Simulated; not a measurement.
# NaF8PO4K2S2, PBE: a self-consistent calculation at fixed positions

Program: an electronic-structure code (development build), plane waves with its own PAW datasets. The cell is a stack of two films. It was generated, and needn't be a real material.

## Input

Lengths are in Å, energies in eV and positions fractional. Keys for the starting density, mixing and convergence are left out.

```yaml
crystal:
  lattice:
    - [5.530687, -0.132721, 0.001094]
    - [-0.120647, 5.01946, 0.027793]
    - [0.002153, 0.060172, 10.638199]
  atoms:
    - { symbol: Na, position: [0.755991, 0.289891, 0.288323] }
    - { symbol: F, position: [0.748282, 0.304738, 0.076256] }
    - { symbol: F, position: [0.452822, 0.011637, 0.296736] }
    - { symbol: F, position: [0.249537, 0.811105, 0.141718] }
    - { symbol: F, position: [0.037329, 0.590738, 0.293684] }
    - { symbol: F, position: [0.049975, 0.996095, 0.295325] }
    - { symbol: F, position: [0.458057, 0.603604, 0.289527] }
    - { symbol: P, position: [0.253097, 0.788411, 0.290529] }
    - { symbol: O, position: [0.386717, 0.470254, 0.929688] }
    - { symbol: O, position: [0.884003, 0.991071, 0.709766] }
    - { symbol: O, position: [0.301392, 0.989977, 0.706616] }
    - { symbol: O, position: [0.81333, 0.489313, 0.922895] }
    - { symbol: K, position: [0.588463, 0.492328, 0.68728] }
    - { symbol: K, position: [0.096022, 0.99199, 0.931045] }
    - { symbol: F, position: [0.594091, 0.28468, 0.455286] }
    - { symbol: F, position: [0.092018, 0.647263, 0.589298] }
    - { symbol: S, position: [0.591183, 0.961658, 0.418899] }
    - { symbol: S, position: [0.099249, 0.967478, 0.624978] }
kpoints:
  mp_grid: { grid: [3, 4, 2], shift: [0.0, 0.0, 0.5] }
magnetization:
  spin_polarized: false
scf:
  occupations: { method: fermi_dirac }
  lower_state_search: "off"
hamiltonian:
  pseudopotentials: { kind: paw }
  xc: pbe
basis:
  ecutwfc: 420
```

## Result

- Free energy: -15843.3498 eV per cell, -880.1861 eV per atom (its zero depends on the PAW datasets)
- Energy extrapolated to zero smearing: -15843.1502 eV per cell
- Valence electrons: 124
- k-points at the start of the run: 12
- Spin: not polarised

Electrons near each atom are the smooth valence density's integral over a sphere (radii in Å: Na 1.40, F 0.96, P 1.39, O 0.95, K 1.40, S 1.32). The spheres may overlap, only waves up to 11 Å⁻¹ are summed, and the values aren't ionic charges.

| Atom | Electrons |
|---|---|
| Na 1 | 8.86 |
| F 2 | 6.54 |
| F 3 | 7.14 |
| F 4 | 6.86 |
| F 5 | 6.92 |
| F 6 | 6.89 |
| F 7 | 6.95 |
| P 8 | 12.10 |
| O 9 | 5.21 |
| O 10 | 5.86 |
| O 11 | 5.99 |
| O 12 | 5.17 |
| K 13 | 7.82 |
| K 14 | 7.84 |
| F 15 | 6.78 |
| F 16 | 6.77 |
| S 17 | 6.80 |
| S 18 | 8.39 |

Long-wave Fourier components of the smooth valence density, as its integral over the cell times exp(-iG·r), in electrons:

| h k l | d, Å | Re | Im |
|---|---|---|---|
| 0 0 1 | 10.638 | -9.23 | -16.5 |
| 1 0 0 | 5.526 | 0.36 | -2.98 |
| 0 0 2 | 5.319 | -21.8 | 7.67 |
| 0 1 0 | 5.015 | 4.56 | 2.47 |
| 1 0 1 | 4.905 | 6.39 | 4.93 |
| 1 0 -1 | 4.902 | 5.41 | -7.76 |
| 0 1 1 | 4.556 | -6.53 | -3.29 |
| 0 1 -1 | 4.517 | -5.99 | -3.02 |
| 1 0 2 | 3.834 | -5.18 | -1.47 |
| 1 0 -2 | 3.831 | 4.81 | 11.8 |
| 1 -1 0 | 3.806 | -16.2 | -25.5 |
| 0 1 2 | 3.669 | -1.46 | -10.1 |
| 0 1 -2 | 3.628 | -16.6 | -7.48 |
| 1 1 0 | 3.628 | 38.9 | -5.97 |

This state isn't known to be the ground state.
